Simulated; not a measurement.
# O2H2Li2, HSE06: a self-consistent calculation at fixed positions

Program: an electronic-structure code (development build), plane waves with its own PAW datasets. The cell is strained, with displaced atoms. It was generated, and needn't be a real material.

## Input

Lengths are in Å, energies in eV and positions fractional. Keys for the starting density, mixing and convergence are left out.

```yaml
crystal:
  lattice:
    - [3.58233, 0.138723, 0.0167]
    - [0.138723, 3.787775, -0.055378]
    - [0.020411, -0.067684, 4.404396]
  atoms:
    - { symbol: O, position: [0.003636, 0.505427, 0.199619] }
    - { symbol: O, position: [0.496716, 0.001551, 0.813215] }
    - { symbol: H, position: [0.996921, 0.496757, 0.400067] }
    - { symbol: H, position: [0.502332, 0.004929, 0.598851] }
    - { symbol: Li, position: [0.991716, 0.000554, 0.003276] }
    - { symbol: Li, position: [0.496637, 0.501473, 0.998333] }
kpoints:
  mp_grid: { grid: [4, 3, 3], shift: [0, 0, 0] }
magnetization:
  spin_polarized: false
scf:
  occupations: { method: cold, width: 0.0107 }
hamiltonian:
  pseudopotentials: { kind: paw }
  xc: hse06
basis:
  ecutwfc: 420
```

## Result

The hybrid ran on the mesh above. Its free energy and density were then corrected to a 5×5×4 mesh, by adding the change that a PBE run showed between the two meshes.

- Free energy: -1579.9497 eV per cell, -263.3250 eV per atom (its zero depends on the PAW datasets)
- Valence electrons: 20
- k-points at the start of the run: 19
- Spin: not polarised

Electrons near each atom are the smooth valence density's integral over a sphere (radii in Å: O 0.95, H 0.66, Li 1.40). The spheres may overlap, only waves up to 11 Å⁻¹ are summed, and the values aren't ionic charges.

| Atom | Electrons |
|---|---|
| O 1 | 5.96 |
| O 2 | 5.90 |
| H 3 | 1.31 |
| H 4 | 1.12 |
| Li 5 | 3.36 |
| Li 6 | 3.35 |

Long-wave Fourier components of the smooth valence density, as its integral over the cell times exp(-iG·r), in electrons:

| h k l | d, Å | Re | Im |
|---|---|---|---|
| 0 0 1 | 4.403 | 7.26 | -0.20 |
| 0 1 0 | 3.778 | -0.01 | 0.11 |
| 1 0 0 | 3.575 | 0.01 | -0.14 |
| 0 1 -1 | 2.912 | 0.15 | -9.08 |
| 0 1 1 | 2.825 | 0.53 | 8.96 |
| 1 0 1 | 2.790 | -0.34 | -8.93 |
| 1 0 -1 | 2.760 | -0.32 | 8.82 |
| 1 1 0 | 2.700 | -5.85 | 0.31 |
| 1 -1 0 | 2.504 | -5.32 | -0.02 |
| 1 1 -1 | 2.316 | 1.13 | 0.05 |
| 1 1 1 | 2.288 | 1.57 | 0.24 |
| 1 -1 1 | 2.203 | 1.45 | 0.19 |
| 0 0 2 | 2.201 | -1.88 | 0.40 |
| 1 -1 -1 | 2.151 | 1.34 | -0.01 |

This state isn't known to be the ground state.
